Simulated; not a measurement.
# Ca2S2O8, a composed functional: a self-consistent calculation at fixed positions

Program: an electronic-structure code (development build), plane waves with its own PAW datasets. The cell matches entry 9017404 of the Crystallography Open Database, at 0.961 times its volume per atom.

## Input

Lengths are in Å, energies in eV and positions fractional. Keys for the starting density, mixing and convergence are left out.

```yaml
crystal:
  lattice:
    - [-3.07896436, 0.0, 3.43916372]
    - [0.0, -6.88819591, 0.0]
    - [3.07896436, 0.0, 3.43916372]
  atoms:
    - { symbol: Ca, position: [0.35, 0.75, 0.65] }
    - { symbol: Ca, position: [0.65, 0.25, 0.35] }
    - { symbol: S, position: [0.85, 0.75, 0.15] }
    - { symbol: S, position: [0.15, 0.25, 0.85] }
    - { symbol: O, position: [0.69, 0.94, 0.31] }
    - { symbol: O, position: [0.31, 0.06, 0.69] }
    - { symbol: O, position: [0.69, 0.56, 0.31] }
    - { symbol: O, position: [0.31, 0.44, 0.69] }
    - { symbol: O, position: [0.18, 0.75, 0.2] }
    - { symbol: O, position: [0.2, 0.25, 0.18] }
    - { symbol: O, position: [0.8, 0.75, 0.82] }
    - { symbol: O, position: [0.82, 0.25, 0.8] }
kpoints:
  mp_grid: { grid: [4, 3, 4], shift: [0.0, 0.0, 0.0] }
magnetization:
  spin_polarized: false
scf:
  occupations: { method: fermi_dirac, width: 0.0356 }
  lower_state_search: "off"
hamiltonian:
  pseudopotentials: { kind: paw }
  xc: { exchange: { pbe: 0.48, rpbe: 0.52 }, correlation: pbe }
basis:
  ecutwfc: 420
```

## Result

- Free energy: -9995.9447 eV per cell, -832.9954 eV per atom (its zero depends on the PAW datasets)
- Energy extrapolated to zero smearing: -9995.9447 eV per cell
- Valence electrons: 80
- k-points at the start of the run: 14
- Spin: not polarised

Electrons near each atom are the smooth valence density's integral over a sphere (radii in Å: Ca 1.40, S 1.32, O 0.95). The spheres may overlap, only waves up to 11 Å⁻¹ are summed, and the values aren't ionic charges.

| Atom | Electrons |
|---|---|
| Ca 1 | 8.71 |
| Ca 2 | 8.71 |
| S 3 | 8.07 |
| S 4 | 8.07 |
| O 5 | 5.78 |
| O 6 | 5.78 |
| O 7 | 5.78 |
| O 8 | 5.78 |
| O 9 | 5.82 |
| O 10 | 5.82 |
| O 11 | 5.82 |
| O 12 | 5.82 |

Long-wave Fourier components of the smooth valence density, as its integral over the cell times exp(-iG·r), in electrons:

| h k l | d, Å | Re | Im |
|---|---|---|---|
| 0 0 1 | 4.588 | -4.31 | 0.00 |
| 1 0 0 | 4.588 | -4.31 | 0.00 |
| 0 1 1 | 3.818 | 1.61 | 0.00 |
| 0 1 -1 | 3.818 | -1.61 | 0.00 |
| 1 1 0 | 3.818 | -1.61 | 0.00 |
| 1 -1 0 | 3.818 | 1.61 | 0.00 |
| 0 2 0 | 3.444 | -23.0 | 0.00 |
| 1 0 1 | 3.439 | 23.2 | 0.00 |
| 1 0 -1 | 3.079 | -0.28 | 0.00 |
| 1 1 -1 | 2.811 | -11.7 | 0.00 |
| 1 -1 -1 | 2.811 | 11.7 | 0.00 |
| 0 2 1 | 2.754 | -6.76 | 0.00 |
| 0 2 -1 | 2.754 | -6.76 | 0.00 |
| 1 2 0 | 2.754 | -6.76 | 0.00 |

This state isn't known to be the ground state.
